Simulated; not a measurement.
# In2Li2, HSE06: a self-consistent calculation at fixed positions

Program: an electronic-structure code (development build), plane waves with its own PAW datasets. The cell is strained, with displaced atoms. It was generated, and needn't be a real material.

## Input

Lengths are in Å, energies in eV and positions fractional. Keys for the starting density, mixing and convergence are left out.

```yaml
crystal:
  lattice:
    - [-0.072868, 3.439101, 3.341391]
    - [3.428043, -0.048723, 3.317246]
    - [3.400758, 3.387671, -0.021437]
  atoms:
    - { symbol: In, position: [0.993217, 0.995213, 0.992235] }
    - { symbol: In, position: [0.253129, 0.249003, 0.258493] }
    - { symbol: Li, position: [0.461993, 0.505824, 0.558619] }
    - { symbol: Li, position: [0.766668, 0.787623, 0.716472] }
kpoints:
  mp_grid: { grid: [3, 3, 3], shift: [0, 0, 0] }
magnetization:
  spin_polarized: false
scf:
  occupations: { method: fermi_dirac }
hamiltonian:
  pseudopotentials: { kind: paw }
  xc: hse06
basis:
  ecutwfc: 420
```

## Result

The hybrid ran on the mesh above. Its free energy and density were then corrected to a 5×5×5 mesh, by adding the change that a PBE run showed between the two meshes.

- Free energy: -11614.1060 eV per cell, -2903.5265 eV per atom (its zero depends on the PAW datasets)
- Valence electrons: 32
- k-points at the start of the run: 14
- Spin: not polarised

Electrons near each atom are the smooth valence density's integral over a sphere (radii in Å: In 1.40, Li 1.40). The spheres may overlap, only waves up to 11 Å⁻¹ are summed, and the values aren't ionic charges.

| Atom | Electrons |
|---|---|
| In 1 | 11.52 |
| In 2 | 11.52 |
| Li 3 | 2.61 |
| Li 4 | 2.61 |

Long-wave Fourier components of the smooth valence density, as its integral over the cell times exp(-iG·r), in electrons:

| h k l | d, Å | Re | Im |
|---|---|---|---|
| 1 0 0 | 3.992 | 7.32 | -7.35 |
| 0 1 0 | 3.954 | 7.74 | -6.88 |
| 0 0 1 | 3.915 | 6.35 | -5.96 |
| 1 1 1 | 3.881 | 7.38 | 8.55 |
| 0 1 1 | 3.450 | -0.18 | 0.31 |
| 1 0 1 | 3.437 | -0.02 | 0.92 |
| 1 1 0 | 3.340 | 0.06 | 1.78 |
| 1 -1 0 | 2.471 | 15.6 | 0.59 |
| 1 0 -1 | 2.416 | 14.9 | 0.59 |
| 1 1 2 | 2.400 | 14.8 | -0.40 |
| 2 1 1 | 2.396 | 15.0 | 0.20 |
| 0 1 -1 | 2.394 | 14.8 | 0.06 |
| 1 2 1 | 2.384 | 14.8 | -0.37 |
| 1 -1 -1 | 2.098 | 3.55 | 2.40 |

This state isn't known to be the ground state.
